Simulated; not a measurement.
# Zr2In2Au4, a composed functional: a self-consistent calculation at fixed positions

Program: an electronic-structure code (development build), plane waves with its own PAW datasets. The cell is a known structure type with other elements put in, at an estimated volume, with no exact symmetry. It was generated, and needn't be a real material.

## Input

Lengths are in Å, energies in eV and positions fractional. Keys for the starting density, mixing and convergence are left out.

```yaml
crystal:
  lattice:
    - [-3.4038476, 0.02464454, 3.40912181]
    - [3.4553749, 0.01565441, 3.46064911]
    - [-0.00899013, 6.59133676, 0.04029794]
  atoms:
    - { symbol: Zr, position: [0.962965, 0.025987, 0.504255] }
    - { symbol: Zr, position: [0.559114, 0.493507, 0.017914] }
    - { symbol: In, position: [0.986744, 0.03796, 0.011128] }
    - { symbol: In, position: [0.488804, 0.54974, 0.49723] }
    - { symbol: Au, position: [0.992156, 0.532868, 0.267503] }
    - { symbol: Au, position: [0.527843, 0.962016, 0.79707] }
    - { symbol: Au, position: [0.94045, 0.52515, 0.70947] }
    - { symbol: Au, position: [0.489543, 0.013329, 0.221818] }
kpoints:
  mp_grid: { grid: [4, 4, 3], shift: [0.5, 0.5, 0.5] }
magnetization:
  spin_polarized: false
scf:
  occupations: { method: cold, width: 0.0135 }
  lower_state_search: "off"
hamiltonian:
  pseudopotentials: { kind: paw }
  xc: { exchange: r2scan, correlation: pbesol }
basis:
  ecutwfc: 500
```

## Result

- Free energy: -72357.8767 eV per cell, -9044.7346 eV per atom (its zero depends on the PAW datasets)
- Energy extrapolated to zero smearing: -72357.8768 eV per cell
- Valence electrons: 126
- k-points at the start of the run: 24
- Spin: not polarised

Electrons near each atom are the smooth valence density's integral over a sphere (radii in Å: Zr 1.40, In 1.40, Au 1.40). The spheres may overlap, only waves up to 11 Å⁻¹ are summed, and the values aren't ionic charges.

| Atom | Electrons |
|---|---|
| Zr 1 | 9.93 |
| Zr 2 | 10.07 |
| In 3 | 11.59 |
| In 4 | 11.59 |
| Au 5 | 18.07 |
| Au 6 | 18.08 |
| Au 7 | 18.10 |
| Au 8 | 18.08 |

Long-wave Fourier components of the smooth valence density, as its integral over the cell times exp(-iG·r), in electrons:

| h k l | d, Å | Re | Im |
|---|---|---|---|
| 0 0 1 | 6.591 | 1.73 | -2.79 |
| 0 1 0 | 4.890 | 0.11 | 6.99 |
| 1 0 0 | 4.817 | -0.48 | 13.5 |
| 0 1 1 | 3.940 | 10.4 | -4.08 |
| 0 1 -1 | 3.915 | 17.9 | -4.30 |
| 1 0 1 | 3.909 | -14.8 | 1.39 |
| 1 0 -1 | 3.870 | -0.19 | 1.80 |
| 1 1 0 | 3.434 | -22.1 | -6.45 |
| 1 -1 0 | 3.429 | -20.6 | -0.98 |
| 0 0 2 | 3.296 | -16.9 | -3.43 |
| 1 1 1 | 3.061 | 3.39 | -1.86 |
| 1 -1 1 | 3.046 | -4.95 | -0.64 |
| 1 -1 -1 | 3.039 | 2.27 | -3.78 |
| 1 1 -1 | 3.031 | -6.46 | -1.13 |

This state isn't known to be the ground state.
